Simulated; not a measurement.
# Sb2Co3S2, r2SCAN: a self-consistent calculation at fixed positions

Program: an electronic-structure code (development build), plane waves with its own PAW datasets. The cell is a known structure type with other elements put in, at an estimated volume. It was generated, and needn't be a real material.

## Input

Lengths are in Å, energies in eV and positions fractional. Keys for the starting density, mixing and convergence are left out.

```yaml
crystal:
  lattice:
    - [0.0, -3.104089, 4.458541]
    - [2.629247, -1.649964, -4.458541]
    - [2.983368, 1.649964, 4.458541]
  atoms:
    - { symbol: Sb, position: [0.0, 0.0, 0.0] }
    - { symbol: Co, position: [0.0, 0.5, 0.5] }
    - { symbol: Co, position: [0.5, 0.0, 0.5] }
    - { symbol: Co, position: [0.0, 0.0, 0.5] }
    - { symbol: S, position: [0.721, 0.279, 0.837] }
    - { symbol: S, position: [0.279, 0.721, 0.163] }
    - { symbol: Sb, position: [0.5, 0.5, 0.5] }
kpoints:
  mp_grid: { grid: [4, 4, 4], shift: [0.0, 0.0, 0.5] }
magnetization:
  spin_polarized: false
scf:
  occupations: { method: fermi_dirac }
  lower_state_search: "off"
hamiltonian:
  pseudopotentials: { kind: paw }
  xc: r2scan
basis:
  ecutwfc: 500
```

## Result

- Free energy: -30204.9681 eV per cell, -4314.9954 eV per atom (its zero depends on the PAW datasets)
- Energy extrapolated to zero smearing: -30204.8630 eV per cell
- Valence electrons: 93
- k-points at the start of the run: 10
- Spin: not polarised

Electrons near each atom are the smooth valence density's integral over a sphere (radii in Å: Sb 1.40, Co 1.39, S 1.32). The spheres may overlap, only waves up to 11 Å⁻¹ are summed, and the values aren't ionic charges.

| Atom | Electrons |
|---|---|
| Sb 1 | 12.95 |
| Co 2 | 16.98 |
| Co 3 | 16.98 |
| Co 4 | 16.98 |
| S 5 | 5.50 |
| S 6 | 5.50 |
| Sb 7 | 13.03 |

Long-wave Fourier components of the smooth valence density, as its integral over the cell times exp(-iG·r), in electrons:

| h k l | d, Å | Re | Im |
|---|---|---|---|
| 0 0 1 | 4.654 | -40.2 | 0.00 |
| 1 0 0 | 4.458 | 13.2 | 0.00 |
| 0 1 0 | 4.458 | 13.2 | 0.00 |
| 1 -1 1 | 4.458 | 13.2 | 0.00 |
| 0 1 -1 | 3.902 | 0.27 | 0.00 |
| 1 0 1 | 3.902 | 0.27 | 0.00 |
| 1 -1 0 | 3.902 | 0.27 | 0.00 |
| 0 1 1 | 2.803 | 7.87 | 0.00 |
| 1 0 -1 | 2.803 | 7.87 | 0.00 |
| 1 -1 2 | 2.803 | 7.87 | 0.00 |
| 1 1 0 | 2.716 | 8.41 | 0.00 |
| 2 -1 1 | 2.716 | 8.41 | 0.00 |
| 1 -2 1 | 2.716 | 8.41 | 0.00 |
| 0 1 -2 | 2.401 | 8.35 | 0.00 |

This state isn't known to be the ground state.
